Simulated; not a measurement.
# Sb5Nb4, a composed functional +U: a self-consistent calculation at fixed positions

Program: an electronic-structure code (development build), plane waves with its own PAW datasets. The cell is a known structure type with other elements put in, at an estimated volume. It was generated, and needn't be a real material.

## Input

Lengths are in Å, energies in eV and positions fractional. Keys for the starting density, mixing and convergence are left out.

```yaml
crystal:
  lattice:
    - [0.0, 0.0, 5.38036039]
    - [4.30190989, -4.30190989, 2.69018019]
    - [4.30190989, 4.30190989, -2.69018019]
  atoms:
    - { symbol: Sb, position: [0.5, 0.0, 0.0] }
    - { symbol: Sb, position: [0.3, 0.8, 0.4] }
    - { symbol: Sb, position: [0.1, 0.6, 0.8] }
    - { symbol: Sb, position: [0.7, 0.2, 0.6] }
    - { symbol: Sb, position: [0.9, 0.4, 0.2] }
    - { symbol: Nb, position: [0.2, 0.2, 0.6] }
    - { symbol: Nb, position: [0.4, 0.4, 0.2] }
    - { symbol: Nb, position: [0.8, 0.8, 0.4] }
    - { symbol: Nb, position: [0.6, 0.6, 0.8] }
kpoints:
  mp_grid: { grid: [4, 3, 3], shift: [0.5, 0.0, 0.0] }
magnetization:
  spin_polarized: false
scf:
  occupations: { method: fermi_dirac, width: 0.0223 }
  lower_state_search: "off"
hamiltonian:
  pseudopotentials: { kind: paw }
  xc: { exchange: r2scan, correlation: pbesol }
  hubbard: { projectors: atomic, sites: [{ species: Nb, l: d, u_eff: 3.31 }] }
basis:
  ecutwfc: 500
```

## Result

- Free energy: -50808.4020 eV per cell, -5645.3780 eV per atom (its zero depends on the PAW datasets)
- Energy extrapolated to zero smearing: -50808.3960 eV per cell
- Valence electrons: 127
- k-points at the start of the run: 18
- Spin: not polarised

Electrons near each atom are the smooth valence density's integral over a sphere (radii in Å: Sb 1.40, Nb 1.40). The spheres may overlap, only waves up to 11 Å⁻¹ are summed, and the values aren't ionic charges.

| Atom | Electrons |
|---|---|
| Sb 1 | 13.34 |
| Sb 2 | 13.48 |
| Sb 3 | 13.48 |
| Sb 4 | 13.48 |
| Sb 5 | 13.48 |
| Nb 6 | 11.54 |
| Nb 7 | 11.54 |
| Nb 8 | 11.54 |
| Nb 9 | 11.54 |

Eigenvalues of the Hubbard occupation matrices (for one spin):

- Nb 6 4d: 0.49 0.59 0.68 0.73 0.78
- Nb 7 4d: 0.49 0.59 0.68 0.73 0.78
- Nb 8 4d: 0.49 0.59 0.68 0.73 0.78
- Nb 9 4d: 0.49 0.59 0.68 0.73 0.78

Long-wave Fourier components of the smooth valence density, as its integral over the cell times exp(-iG·r), in electrons:

| h k l | d, Å | Re | Im |
|---|---|---|---|
| 0 0 1 | 6.084 | -10.9 | 0.00 |
| 0 1 0 | 6.084 | -10.9 | 0.00 |
| 1 0 0 | 4.562 | -9.61 | 0.00 |
| 1 0 -1 | 4.562 | -9.61 | 0.00 |
| 1 1 0 | 4.562 | -9.61 | 0.00 |
| 1 1 -1 | 4.562 | -9.61 | 0.00 |
| 0 1 1 | 4.302 | -9.25 | 0.00 |
| 0 1 -1 | 4.302 | -9.25 | 0.00 |
| 1 0 1 | 3.130 | -7.22 | 0.00 |
| 1 0 -2 | 3.130 | -17.6 | 0.00 |
| 1 1 1 | 3.130 | -17.6 | 0.00 |
| 1 1 -2 | 3.130 | -7.22 | 0.00 |
| 1 2 0 | 3.130 | -7.22 | 0.00 |
| 1 2 -1 | 3.130 | -17.6 | 0.00 |

This state isn't known to be the ground state.
